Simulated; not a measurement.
# Ni4Y2, r2SCAN: a self-consistent calculation at fixed positions

Program: an electronic-structure code (development build), plane waves with its own PAW datasets. The cell is a known structure type with other elements put in, at an estimated volume. It was generated, and needn't be a real material.

## Input

Lengths are in Å, energies in eV and positions fractional. Keys for the starting density, mixing and convergence are left out.

```yaml
crystal:
  lattice:
    - [-2.118274, 3.388354, 3.590937]
    - [4.236549, 0.0, 0.0]
    - [2.118274, 3.388354, -3.590937]
  atoms:
    - { symbol: Ni, position: [0.214, 0.162, 0.89] }
    - { symbol: Ni, position: [0.61, 0.162, 0.286] }
    - { symbol: Ni, position: [0.786, 0.838, 0.11] }
    - { symbol: Ni, position: [0.39, 0.838, 0.714] }
    - { symbol: "Y", position: [0.796, 0.546, 0.704] }
    - { symbol: "Y", position: [0.204, 0.454, 0.296] }
kpoints:
  mp_grid: { grid: [4, 5, 4], shift: [0.0, 0.0, 0.0] }
magnetization:
  spin_polarized: false
scf:
  occupations: { method: fermi_dirac }
  lower_state_search: "off"
hamiltonian:
  pseudopotentials: { kind: paw }
  xc: r2scan
basis:
  ecutwfc: 500
```

## Result

- Free energy: -31102.3315 eV per cell, -5183.7219 eV per atom (its zero depends on the PAW datasets)
- Energy extrapolated to zero smearing: -31102.2407 eV per cell
- Valence electrons: 94
- k-points at the start of the run: 27
- Spin: not polarised

Electrons near each atom are the smooth valence density's integral over a sphere (radii in Å: Ni 1.38, Y 1.40). The spheres may overlap, only waves up to 11 Å⁻¹ are summed, and the values aren't ionic charges.

| Atom | Electrons |
|---|---|
| Ni 1 | 17.70 |
| Ni 2 | 17.70 |
| Ni 3 | 17.70 |
| Ni 4 | 17.70 |
| Y 5 | 8.83 |
| Y 6 | 8.83 |

Long-wave Fourier components of the smooth valence density, as the integral over the cell of the density times exp(-iG·r), in electrons:

| h k l | d, Å | Re | Im |
|---|---|---|---|
| 0 0 1 | 4.929 | 13.1 | 0.00 |
| 1 0 0 | 4.929 | -13.1 | 0.00 |
| 1 -1 -1 | 3.649 | 18.9 | 0.00 |
| 0 1 0 | 3.649 | 18.9 | 0.00 |
| 1 0 -1 | 3.591 | -15.9 | 0.00 |
| 1 0 1 | 3.388 | 34.0 | 0.00 |
| 0 1 -1 | 2.540 | 18.8 | 0.00 |
| 1 1 0 | 2.540 | -18.8 | 0.00 |
| 1 -1 -2 | 2.540 | 18.8 | 0.00 |
| 2 -1 -1 | 2.540 | -18.8 | 0.00 |
| 1 1 1 | 2.483 | 28.3 | 0.00 |
| 0 1 2 | 2.483 | 28.3 | 0.00 |
| 1 -1 1 | 2.483 | 28.3 | 0.00 |
| 2 -1 0 | 2.483 | 28.3 | 0.00 |

This state isn't known to be the ground state. Spin polarisation was switched off, and a magnetic state may lie much lower.
